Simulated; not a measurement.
# TbB2Co3, r2SCAN: a self-consistent calculation at fixed positions

Program: an electronic-structure code (development build), plane waves with its own PAW datasets. The cell is strained, with displaced atoms. It was generated, and needn't be a real material.

## Input

Lengths are in Å, energies in eV and positions fractional. Keys for the starting density, mixing and convergence are left out.

```yaml
crystal:
  lattice:
    - [5.06018, -0.006047, -0.061199]
    - [-2.535327, 4.410175, 0.000424]
    - [-0.036491, -0.020776, 3.055052]
  atoms:
    - { symbol: Tb, position: [0.009366, 0.99608, 0.009439], spin: 6.0 }
    - { symbol: B, position: [0.329329, 0.661722, 0.999387], spin: 0.0 }
    - { symbol: B, position: [0.67531, 0.331816, 0.028784], spin: 0.0 }
    - { symbol: Co, position: [0.506306, 0.002711, 0.496526], spin: -3.0 }
    - { symbol: Co, position: [0.514244, 0.509955, 0.503517], spin: 3.0 }
    - { symbol: Co, position: [0.023427, 0.520184, 0.504088], spin: -3.0 }
kpoints:
  mp_grid: { grid: [4, 4, 6], shift: [0.5, 0.0, 0.5] }
magnetization:
  spin_polarized: true
scf:
  occupations: { method: fermi_dirac }
hamiltonian:
  pseudopotentials: { kind: paw }
  xc: r2scan
basis:
  ecutwfc: 500
```

## Result

- Free energy: -25666.9050 eV per cell, -4277.8175 eV per atom (its zero depends on the PAW datasets)
- Energy extrapolated to zero smearing: -25666.8523 eV per cell
- Valence electrons: 76
- k-points at the start of the run: 48
- Spin: collinear
- Total spin moment of the cell: about 5.7 μB

Electrons near each atom are the smooth valence density's integral over a sphere (radii in Å: Tb 1.40, B 1.15, Co 1.39). The spheres may overlap, only waves up to 11 Å⁻¹ are summed, and the values aren't ionic charges. The spin moments are the program's own, from other spheres that don't overlap.

| Atom | Electrons | Spin moment, μB |
|---|---|---|
| Tb 1 | 16.79 | 6.13 |
| B 2 | 2.97 | 0.00 |
| B 3 | 2.89 | 0.00 |
| Co 4 | 17.23 | -0.68 |
| Co 5 | 17.20 | 0.72 |
| Co 6 | 17.33 | -0.65 |

Long-wave Fourier components of the smooth valence density, as its integral over the cell times exp(-iG·r), in electrons:

| h k l | d, Å | Re | Im |
|---|---|---|---|
| 0 1 0 | 4.407 | -2.06 | 2.85 |
| 1 -1 0 | 4.393 | -2.32 | -0.91 |
| 1 0 0 | 4.383 | -2.14 | -1.10 |
| 0 0 1 | 3.054 | -23.8 | -0.64 |
| 1 -2 0 | 2.543 | 0.22 | -0.33 |
| 1 0 -1 | 2.539 | 20.3 | -0.18 |
| 1 1 0 | 2.538 | 0.64 | 1.74 |
| 2 -1 0 | 2.530 | 0.41 | 1.06 |
| 0 1 -1 | 2.526 | 20.4 | -0.44 |
| 1 -1 -1 | 2.524 | 20.4 | -0.68 |
| 0 1 1 | 2.494 | 19.7 | -3.00 |
| 1 -1 1 | 2.491 | 19.8 | -1.19 |
| 1 0 1 | 2.474 | 20.3 | -0.56 |
| 0 2 0 | 2.203 | 38.3 | -3.86 |

This state isn't known to be the ground state. An open f shell has many self-consistent states, and a run often ends in a higher one.
